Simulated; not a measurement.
# Sn3Ho3Au3, r2SCAN: a self-consistent calculation at fixed positions

Program: an electronic-structure code (development build), plane waves with its own PAW datasets. The cell is a slab in vacuum. It was generated, and needn't be a real material.

## Input

Lengths are in Å, energies in eV and positions fractional. Keys for the starting density, mixing and convergence are left out.

```yaml
crystal:
  lattice:
    - [4.661699, 0.0, 0.0]
    - [2.140769, -4.21321, 0.0]
    - [0.0, 0.0, 22.010443]
  atoms:
    - { symbol: Sn, position: [0.053418, 0.105362, 0.046498] }
    - { symbol: Sn, position: [0.379387, 0.35117, 0.231725] }
    - { symbol: Sn, position: [0.592483, 0.743389, 0.398023] }
    - { symbol: Ho, position: [0.706623, 0.764498, 0.139477] }
    - { symbol: Ho, position: [0.993253, 0.017696, 0.32164] }
    - { symbol: Ho, position: [0.206829, 0.385129, 0.49354] }
    - { symbol: Au, position: [0.365789, 0.433965, 0.084149] }
    - { symbol: Au, position: [0.680957, 0.735935, 0.273] }
    - { symbol: Au, position: [0.836948, 0.059247, 0.448452] }
kpoints:
  mp_grid: { grid: [4, 4, 1], shift: [0.0, 0.5, 0.0] }
magnetization:
  spin_polarized: false
scf:
  occupations: { method: fermi_dirac, width: 0.1449 }
  lower_state_search: standard
hamiltonian:
  pseudopotentials: { kind: paw }
  xc: r2scan
basis:
  ecutwfc: 500
```

## Result

- Free energy: -91594.6115 eV per cell, -10177.1791 eV per atom (its zero depends on the PAW datasets)
- Energy extrapolated to zero smearing: -91593.5850 eV per cell
- Valence electrons: 162
- k-points at the start of the run: 8
- Spin: not polarised

Electrons near each atom are the smooth valence density's integral over a sphere (radii in Å: Sn 1.40, Ho 1.40, Au 1.40). The spheres may overlap, only waves up to 11 Å⁻¹ are summed, and the values aren't ionic charges.

| Atom | Electrons |
|---|---|
| Sn 1 | 12.14 |
| Sn 2 | 12.25 |
| Sn 3 | 12.41 |
| Ho 4 | 18.85 |
| Ho 5 | 19.00 |
| Ho 6 | 18.86 |
| Au 7 | 17.90 |
| Au 8 | 18.07 |
| Au 9 | 18.06 |

Long-wave Fourier components of the smooth valence density, as its integral over the cell times exp(-iG·r), in electrons:

| h k l | d, Å | Re | Im |
|---|---|---|---|
| 0 0 1 | 22.010 | -17.0 | -95.6 |
| 0 0 2 | 11.005 | 11.9 | 0.46 |
| 0 0 3 | 7.337 | -11.6 | -33.3 |
| 0 0 4 | 5.503 | 11.9 | -14.3 |
| 0 0 5 | 4.402 | -39.6 | -29.6 |
| 0 1 0 | 4.213 | 6.03 | 2.79 |
| 1 0 0 | 4.156 | 1.42 | 10.9 |
| 0 1 1 | 4.138 | 5.10 | -2.98 |
| 0 1 -1 | 4.138 | -27.2 | 11.8 |
| 1 0 1 | 4.084 | 5.13 | 0.27 |
| 1 0 -1 | 4.084 | -32.3 | -13.5 |
| 1 1 0 | 4.000 | -10.6 | 12.9 |
| 1 1 1 | 3.936 | 2.29 | 2.10 |
| 1 1 -1 | 3.936 | -1.89 | -12.8 |

This state isn't known to be the ground state.
